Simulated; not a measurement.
# S8Na4As4, PBE: a self-consistent calculation at fixed positions

Program: an electronic-structure code (development build), plane waves with its own PAW datasets. The cell is strained, with displaced atoms. It was generated, and needn't be a real material.

## Input

Lengths are in Å, energies in eV and positions fractional. Keys for the starting density, mixing and convergence are left out.

```yaml
crystal:
  lattice:
    - [4.092285, -0.018152, 4.141441]
    - [-0.019866, 11.583317, -0.029609]
    - [-3.713382, -0.004299, 4.178675]
  atoms:
    - { symbol: S, position: [0.600445, 0.133117, 0.2224] }
    - { symbol: S, position: [0.423343, 0.622312, 0.242774] }
    - { symbol: S, position: [0.431379, 0.884034, 0.792339] }
    - { symbol: S, position: [0.586317, 0.381456, 0.723685] }
    - { symbol: Na, position: [0.517328, 0.128697, 0.742119] }
    - { symbol: Na, position: [0.508285, 0.619147, 0.75398] }
    - { symbol: Na, position: [0.489199, 0.870687, 0.252177] }
    - { symbol: Na, position: [0.504358, 0.381726, 0.223232] }
    - { symbol: S, position: [0.015675, 0.165308, 0.639451] }
    - { symbol: S, position: [0.977001, 0.665658, 0.88791] }
    - { symbol: S, position: [0.957898, 0.849199, 0.358842] }
    - { symbol: S, position: [0.027098, 0.337878, 0.145903] }
    - { symbol: As, position: [0.948392, 0.137721, 0.190715] }
    - { symbol: As, position: [0.046107, 0.643691, 0.256811] }
    - { symbol: As, position: [0.028201, 0.843244, 0.821228] }
    - { symbol: As, position: [0.962076, 0.344769, 0.766917] }
kpoints:
  mp_grid: { grid: [3, 2, 3], shift: [0.5, 0.0, 0.0] }
magnetization:
  spin_polarized: false
scf:
  occupations: { method: fermi_dirac }
  lower_state_search: "off"
hamiltonian:
  pseudopotentials: { kind: paw }
  xc: pbe
basis:
  ecutwfc: 420
```

## Result

- Free energy: -32594.5792 eV per cell, -2037.1612 eV per atom (its zero depends on the PAW datasets)
- Energy extrapolated to zero smearing: -32594.5759 eV per cell
- Valence electrons: 144
- k-points at the start of the run: 10
- Spin: not polarised

Electrons near each atom are the smooth valence density's integral over a sphere (radii in Å: S 1.32, Na 1.40, As 1.40). The spheres may overlap, only waves up to 11 Å⁻¹ are summed, and the values aren't ionic charges.

| Atom | Electrons |
|---|---|
| S 1 | 5.54 |
| S 2 | 5.37 |
| S 3 | 5.25 |
| S 4 | 5.34 |
| Na 5 | 8.26 |
| Na 6 | 8.26 |
| Na 7 | 8.29 |
| Na 8 | 8.27 |
| S 9 | 5.35 |
| S 10 | 5.63 |
| S 11 | 5.17 |
| S 12 | 5.43 |
| As 13 | 14.16 |
| As 14 | 14.17 |
| As 15 | 14.01 |
| As 16 | 14.30 |

Long-wave Fourier components of the smooth valence density, as the integral over the cell of the density times exp(-iG·r), in electrons:

| h k l | d, Å | Re | Im |
|---|---|---|---|
| 0 1 0 | 11.583 | -0.35 | -0.10 |
| 1 0 0 | 5.810 | 20.5 | 3.92 |
| 0 2 0 | 5.792 | -22.4 | -0.79 |
| 0 0 1 | 5.579 | 14.1 | -1.11 |
| 1 -1 0 | 5.206 | -13.5 | 2.44 |
| 1 1 0 | 5.181 | 16.5 | 2.37 |
| 0 1 -1 | 5.028 | -3.25 | 0.90 |
| 0 1 1 | 5.024 | 2.76 | 0.41 |
| 1 0 1 | 4.161 | 6.06 | -0.55 |
| 1 -2 0 | 4.114 | -21.6 | 0.28 |
| 1 2 0 | 4.089 | -19.3 | -1.26 |
| 0 2 -1 | 4.020 | 14.7 | 5.56 |
| 0 2 1 | 4.016 | -21.3 | -0.89 |
| 1 -1 1 | 3.922 | 8.93 | 0.78 |

This state isn't known to be the ground state.
